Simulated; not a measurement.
# Bi2Se2Te, a composed functional: a self-consistent calculation at fixed positions

Program: an electronic-structure code (development build), plane waves with its own PAW datasets. The cell is strained, with displaced atoms. It was generated, and needn't be a real material.

## Input

Lengths are in Å, energies in eV and positions fractional. Keys for the starting density, mixing and convergence are left out.

```yaml
crystal:
  lattice:
    - [4.081106, 0.012661, 0.007711]
    - [-2.029588, 3.54727, -0.028414]
    - [-2.018994, 1.112362, 9.575009]
  atoms:
    - { symbol: Bi, position: [0.401399, 0.570529, 0.199775] }
    - { symbol: Bi, position: [0.664378, 0.425411, 0.810868] }
    - { symbol: Se, position: [0.22602, 0.745316, 0.657494] }
    - { symbol: Se, position: [0.745447, 0.24426, 0.378443] }
    - { symbol: Te, position: [0.973705, 0.027533, 0.947287] }
kpoints:
  mp_grid: { grid: [4, 4, 1], shift: [0, 0, 0] }
magnetization:
  spin_polarized: false
scf:
  occupations: { method: fermi_dirac, width: 0.0247 }
hamiltonian:
  pseudopotentials: { kind: paw }
  xc:
    exchange: pbe
    correlation: pbe
    exx: { coeff: 0.355, omega: 0.191 }
basis:
  ecutwfc: 420
```

## Result

The hybrid ran on the mesh above. Its free energy and density were then corrected to a 5×5×2 mesh, by adding the change that a PBE run showed between the two meshes.

- Free energy: -42730.6854 eV per cell, -8546.1371 eV per atom (its zero depends on the PAW datasets)
- Valence electrons: 78
- k-points at the start of the run: 10
- Spin: not polarised

Electrons near each atom are the smooth valence density's integral over a sphere (radii in Å: Bi 1.40, Se 1.40, Te 1.40). The spheres may overlap, only waves up to 11 Å⁻¹ are summed, and the values aren't ionic charges.

| Atom | Electrons |
|---|---|
| Bi 1 | 12.66 |
| Bi 2 | 13.05 |
| Se 3 | 15.06 |
| Se 4 | 14.87 |
| Te 5 | 14.44 |

Long-wave Fourier components of the smooth valence density, as its integral over the cell times exp(-iG·r), in electrons:

| h k l | d, Å | Re | Im |
|---|---|---|---|
| 0 0 1 | 9.586 | 4.15 | 6.84 |
| 0 0 2 | 4.793 | -11.9 | 9.98 |
| 0 1 0 | 3.532 | -5.78 | -1.98 |
| 1 0 0 | 3.520 | -0.13 | 4.29 |
| 1 -1 -1 | 3.499 | 10.1 | 5.13 |
| 1 0 -1 | 3.448 | -0.32 | -6.90 |
| 0 1 1 | 3.438 | -5.85 | 3.00 |
| 1 -1 0 | 3.436 | -8.73 | 0.97 |
| 0 1 -1 | 3.203 | 13.8 | -2.84 |
| 0 0 3 | 3.195 | 9.67 | 3.20 |
| 1 0 1 | 3.178 | 10.2 | 8.00 |
| 1 -1 -2 | 3.156 | 1.05 | 0.48 |
| 1 0 -2 | 3.025 | 44.1 | -0.07 |
| 1 -1 1 | 3.022 | 37.7 | 1.19 |

This state isn't known to be the ground state.
